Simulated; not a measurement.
# Ni4Lu2, r2SCAN: a self-consistent calculation at fixed positions

Program: an electronic-structure code (development build), plane waves with its own PAW datasets. The cell is a known structure type with other elements put in, then strained and with its atoms displaced. It was generated, and needn't be a real material.

## Input

Lengths are in Å, energies in eV and positions fractional. Keys for the starting density, mixing and convergence are left out.

```yaml
crystal:
  lattice:
    - [-0.016704, 3.697962, 3.57198]
    - [3.588144, 0.025242, 3.530034]
    - [3.58559, 3.653462, 0.027797]
  atoms:
    - { symbol: Ni, position: [0.61786, 0.5777, 0.666332] }
    - { symbol: Ni, position: [0.117867, 0.62596, 0.595584] }
    - { symbol: Ni, position: [0.616911, 0.629737, 0.090215] }
    - { symbol: Ni, position: [0.641684, 0.116778, 0.652742] }
    - { symbol: Lu, position: [0.979993, 0.026738, 0.006372] }
    - { symbol: Lu, position: [0.196557, 0.293343, 0.250559] }
kpoints:
  mp_grid: { grid: [4, 4, 4], shift: [0.5, 0.5, 0.5] }
magnetization:
  spin_polarized: false
scf:
  occupations: { method: fermi_dirac }
  lower_state_search: "off"
hamiltonian:
  pseudopotentials: { kind: paw }
  xc: r2scan
basis:
  ecutwfc: 500
```

## Result

- Free energy: -52870.5578 eV per cell, -8811.7596 eV per atom (its zero depends on the PAW datasets)
- Energy extrapolated to zero smearing: -52870.4872 eV per cell
- Valence electrons: 122
- k-points at the start of the run: 32
- Spin: not polarised

Electrons near each atom are the smooth valence density's integral over a sphere (radii in Å: Ni 1.38, Lu 1.40). The spheres may overlap, only waves up to 11 Å⁻¹ are summed, and the values aren't ionic charges.

| Atom | Electrons |
|---|---|
| Ni 1 | 17.83 |
| Ni 2 | 17.77 |
| Ni 3 | 17.78 |
| Ni 4 | 17.78 |
| Lu 5 | 23.00 |
| Lu 6 | 23.01 |

Long-wave Fourier components of the smooth valence density, as its integral over the cell times exp(-iG·r), in electrons:

| h k l | d, Å | Re | Im |
|---|---|---|---|
| 1 0 0 | 4.193 | 5.38 | 5.98 |
| 1 1 1 | 4.168 | -0.59 | -4.33 |
| 0 1 0 | 4.129 | -9.31 | -3.54 |
| 0 0 1 | 4.125 | 3.61 | 5.61 |
| 1 0 1 | 3.663 | -13.7 | -4.60 |
| 0 1 1 | 3.595 | 2.55 | 1.11 |
| 1 1 0 | 3.537 | 5.51 | -1.16 |
| 1 -1 0 | 2.572 | 27.3 | 12.6 |
| 2 1 1 | 2.569 | 29.2 | 1.22 |
| 1 1 2 | 2.559 | 30.2 | -4.25 |
| 1 0 -1 | 2.526 | 29.3 | 16.0 |
| 0 1 -1 | 2.520 | 28.5 | -1.56 |
| 1 2 1 | 2.516 | 30.2 | -4.18 |
| 2 0 1 | 2.214 | 25.1 | 24.5 |

This state isn't known to be the ground state.
